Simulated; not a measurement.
# LiRhF6, PBE with spin-orbit coupling: a self-consistent calculation at fixed positions

Program: an electronic-structure code (development build), plane waves with its own PAW datasets. The cell matches entry 1531406 of the Crystallography Open Database, at 1.049 times its volume per atom.

## Input

Lengths are in Å, energies in eV and positions fractional. Keys for the starting density, mixing and convergence are left out.

```yaml
crystal:
  lattice:
    - [2.550184, 4.417045, 0.0]
    - [-2.550184, 4.417045, 0.0]
    - [0.0, -2.944697, 4.591792]
  atoms:
    - { symbol: Li, position: [0.5, 0.5, 0.5] }
    - { symbol: Rh, position: [0.0, 0.0, 0.0], spin: 1, spin_axis: [0.0, -0.53983, 0.84178] }
    - { symbol: F, position: [0.2352, 0.8902, 0.7615] }
    - { symbol: F, position: [0.6361, 0.2352, 0.7615] }
    - { symbol: F, position: [0.8902, 0.6361, 0.7615] }
    - { symbol: F, position: [0.7648, 0.1098, 0.2385] }
    - { symbol: F, position: [0.3639, 0.7648, 0.2385] }
    - { symbol: F, position: [0.1098, 0.3639, 0.2385] }
kpoints:
  mp_grid: { grid: [4, 4, 4], shift: [0.0, 0.0, 0.0] }
magnetization:
  noncollinear: true
  spin_orbit: true
scf:
  occupations: { method: fermi_dirac }
hamiltonian:
  pseudopotentials: { kind: paw_fr }
  xc: pbe
basis:
  ecutwfc: 420
```

## Result

- Free energy: -11457.7884 eV per cell, -1432.2236 eV per atom (its zero depends on the PAW datasets)
- Energy extrapolated to zero smearing: -11457.7098 eV per cell
- Valence electrons: 62
- k-points at the start of the run: 36
- Spin: spinor wavefunctions
- Total spin moment of the cell: about (0.0, 0.0, 1.9) μB

Electrons near each atom are the smooth valence density's integral over a sphere (radii in Å: Li 1.40, Rh 1.40, F 0.96). The spheres may overlap, only waves up to 11 Å⁻¹ are summed, and the values aren't ionic charges. The spin moments are the program's own, under a smooth weight round each atom that overlaps its neighbours', so an atom can show some of a neighbour's spin and they needn't add up to the total.

| Atom | Electrons | Spin moment (x, y, z), μB |
|---|---|---|
| Li 1 | 3.08 | 0.00, 0.00, 0.02 |
| Rh 2 | 17.17 | 0.00, -0.02, 1.05 |
| F 3 | 6.67 | 0.00, 0.00, 0.20 |
| F 4 | 6.67 | 0.00, 0.00, 0.20 |
| F 5 | 6.67 | 0.00, 0.00, 0.20 |
| F 6 | 6.67 | 0.00, 0.00, 0.20 |
| F 7 | 6.67 | 0.00, 0.00, 0.20 |
| F 8 | 6.67 | 0.00, 0.00, 0.20 |

Long-wave Fourier components of the smooth valence density, as its integral over the cell times exp(-iG·r), in electrons:

| h k l | d, Å | Re | Im |
|---|---|---|---|
| 0 0 1 | 4.592 | 13.8 | 0.00 |
| 0 1 0 | 4.206 | 13.2 | 0.00 |
| 1 0 0 | 4.206 | 13.2 | 0.00 |
| 1 1 -1 | 4.206 | 13.2 | 0.00 |
| 0 1 -1 | 3.718 | 18.7 | 0.00 |
| 1 0 -1 | 3.718 | 18.7 | 0.00 |
| 1 1 0 | 3.718 | 18.7 | 0.00 |
| 0 1 1 | 2.716 | 7.30 | 0.00 |
| 1 0 1 | 2.716 | 7.30 | 0.00 |
| 1 1 -2 | 2.716 | 7.30 | 0.00 |
| 1 -1 0 | 2.550 | -3.09 | 0.00 |
| 1 2 -1 | 2.550 | -3.09 | 0.00 |
| 2 1 -1 | 2.550 | -3.09 | 0.00 |
| 0 1 -2 | 2.338 | 5.14 | 0.00 |

This state isn't known to be the ground state.
